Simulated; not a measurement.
# Nd2N2, r2SCAN +U: a self-consistent calculation at fixed positions

Program: an electronic-structure code (development build), plane waves with its own PAW datasets. The cell is a known structure type with other elements put in, at an estimated volume. It was generated, and needn't be a real material.

## Input

Lengths are in Å, energies in eV and positions fractional. Keys for the starting density, mixing and convergence are left out.

```yaml
crystal:
  lattice:
    - [4.92844186, 2.46422093, 2.46422093]
    - [2.46422093, 4.92844186, 2.46422093]
    - [2.46422093, 2.46422093, 4.92844186]
  atoms:
    - { symbol: Nd, position: [0.0, 0.0, 0.0], spin: 3.0 }
    - { symbol: Nd, position: [0.5, 0.5, 0.5], spin: 3.0 }
    - { symbol: "N", position: [0.25, 0.25, 0.25] }
    - { symbol: "N", position: [0.75, 0.75, 0.75] }
kpoints:
  mp_grid: { grid: [6, 6, 6], shift: [0.0, 0.0, 0.0] }
magnetization:
  spin_polarized: true
scf:
  occupations: { method: gaussian, width: 0.0452 }
  lower_state_search: "off"
hamiltonian:
  pseudopotentials: { kind: paw }
  xc: r2scan
  hubbard:
    projectors: all-electron-ortho-atomic
    sites: [{ species: Nd, l: f, u_eff: 2.44 }]
basis:
  ecutwfc: 500
```

## Result

- Free energy: -15465.7580 eV per cell, -3866.4395 eV per atom (its zero depends on the PAW datasets)
- Energy extrapolated to zero smearing: -15465.7577 eV per cell
- Valence electrons: 38
- k-points at the start of the run: 32
- Spin: collinear
- Total spin moment of the cell: about 6.0 μB

Electrons near each atom are the smooth valence density's integral over a sphere (radii in Å: Nd 1.40, N 1.02). The spheres may overlap, only waves up to 11 Å⁻¹ are summed, and the values aren't ionic charges. The spin moments are the program's own, from other spheres that don't overlap.

| Atom | Electrons | Spin moment, μB |
|---|---|---|
| Nd 1 | 11.72 | 2.92 |
| Nd 2 | 11.72 | 2.92 |
| N 3 | 4.92 | -0.12 |
| N 4 | 4.92 | -0.12 |

Long-wave Fourier components of the smooth valence density, as its integral over the cell times exp(-iG·r), in electrons:

| h k l | d, Å | Re | Im |
|---|---|---|---|
| 0 1 1 | 2.845 | 5.47 | 0.00 |
| 1 0 1 | 2.845 | 5.47 | 0.00 |
| 1 1 0 | 2.845 | 5.47 | 0.00 |
| 2 2 2 | 2.845 | 5.47 | 0.00 |
| 1 1 2 | 2.464 | 15.7 | 0.00 |
| 1 2 1 | 2.464 | 15.7 | 0.00 |
| 2 1 1 | 2.464 | 15.7 | 0.00 |
| 2 3 3 | 1.742 | 7.04 | 0.00 |
| 0 1 -1 | 1.742 | 7.03 | 0.00 |
| 1 0 -1 | 1.742 | 7.03 | 0.00 |
| 1 -1 0 | 1.742 | 7.03 | 0.00 |
| 3 2 3 | 1.742 | 7.04 | 0.00 |
| 3 3 2 | 1.742 | 7.04 | 0.00 |
| 0 2 2 | 1.423 | 3.05 | 0.00 |

This state isn't known to be the ground state. An open f shell has many self-consistent states, and a run often ends in a higher one.
